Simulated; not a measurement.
# Sm2Cs2Cd2Se6, PBE: a self-consistent calculation at fixed positions

Program: an electronic-structure code (development build), plane waves with its own PAW datasets. The cell is strained, with displaced atoms. It was generated, and needn't be a real material.

## Input

Lengths are in Å, energies in eV and positions fractional. Keys for the starting density, mixing and convergence are left out.

```yaml
crystal:
  lattice:
    - [4.026089, 0.020976, 0.035481]
    - [1.974553, -7.802784, 0.128441]
    - [-0.092433, 0.157163, -10.968195]
  atoms:
    - { symbol: Sm, position: [0.981877, 0.001343, 0.007745] }
    - { symbol: Sm, position: [0.02103, 0.009822, 0.510653] }
    - { symbol: Cs, position: [0.764682, 0.532061, 0.746536] }
    - { symbol: Cs, position: [0.256628, 0.491968, 0.24058] }
    - { symbol: Cd, position: [0.433667, 0.109777, 0.748898] }
    - { symbol: Cd, position: [0.527535, 0.923721, 0.242852] }
    - { symbol: Se, position: [0.470131, 0.229449, 0.954407] }
    - { symbol: Se, position: [0.580585, 0.742227, 0.453587] }
    - { symbol: Se, position: [0.690513, 0.758743, 0.052784] }
    - { symbol: Se, position: [0.346477, 0.270659, 0.551657] }
    - { symbol: Se, position: [0.03993, 0.890026, 0.733459] }
    - { symbol: Se, position: [0.009582, 0.131088, 0.243432] }
kpoints:
  mp_grid: { grid: [5, 3, 2], shift: [0.0, 0.5, 0.0] }
magnetization:
  spin_polarized: false
scf:
  occupations: { method: fermi_dirac }
  lower_state_search: "off"
hamiltonian:
  pseudopotentials: { kind: paw }
  xc: pbe
basis:
  ecutwfc: 420
```

## Result

- Free energy: -77158.3452 eV per cell, -6429.8621 eV per atom (its zero depends on the PAW datasets)
- Energy extrapolated to zero smearing: -77157.5381 eV per cell
- Valence electrons: 186
- k-points at the start of the run: 16
- Spin: not polarised

Electrons near each atom are the smooth valence density's integral over a sphere (radii in Å: Sm 1.40, Cs 1.40, Cd 1.40, Se 1.40). The spheres may overlap, only waves up to 11 Å⁻¹ are summed, and the values aren't ionic charges.

| Atom | Electrons |
|---|---|
| Sm 1 | 13.94 |
| Sm 2 | 13.78 |
| Cs 3 | 6.71 |
| Cs 4 | 6.71 |
| Cd 5 | 18.97 |
| Cd 6 | 18.98 |
| Se 7 | 15.25 |
| Se 8 | 15.01 |
| Se 9 | 15.21 |
| Se 10 | 15.11 |
| Se 11 | 15.17 |
| Se 12 | 15.24 |

Long-wave Fourier components of the smooth valence density, as its integral over the cell times exp(-iG·r), in electrons:

| h k l | d, Å | Re | Im |
|---|---|---|---|
| 0 0 1 | 10.964 | 0.04 | 0.04 |
| 0 1 0 | 7.811 | 66.6 | -4.37 |
| 0 1 -1 | 6.449 | -11.2 | -0.12 |
| 0 1 1 | 6.277 | 20.5 | -1.20 |
| 0 0 2 | 5.482 | -3.29 | -11.7 |
| 0 1 -2 | 4.549 | -13.9 | 7.81 |
| 0 1 2 | 4.428 | -11.3 | -2.34 |
| 1 0 0 | 3.908 | -18.4 | -2.57 |
| 0 2 0 | 3.905 | -6.28 | -5.38 |
| 1 1 0 | 3.888 | -21.3 | -0.43 |
| 0 2 -1 | 3.713 | -4.59 | -1.20 |
| 1 1 -1 | 3.693 | 23.2 | 9.14 |
| 1 0 -1 | 3.693 | -12.2 | 14.9 |
| 1 0 1 | 3.670 | 11.9 | 15.4 |

This state isn't known to be the ground state.
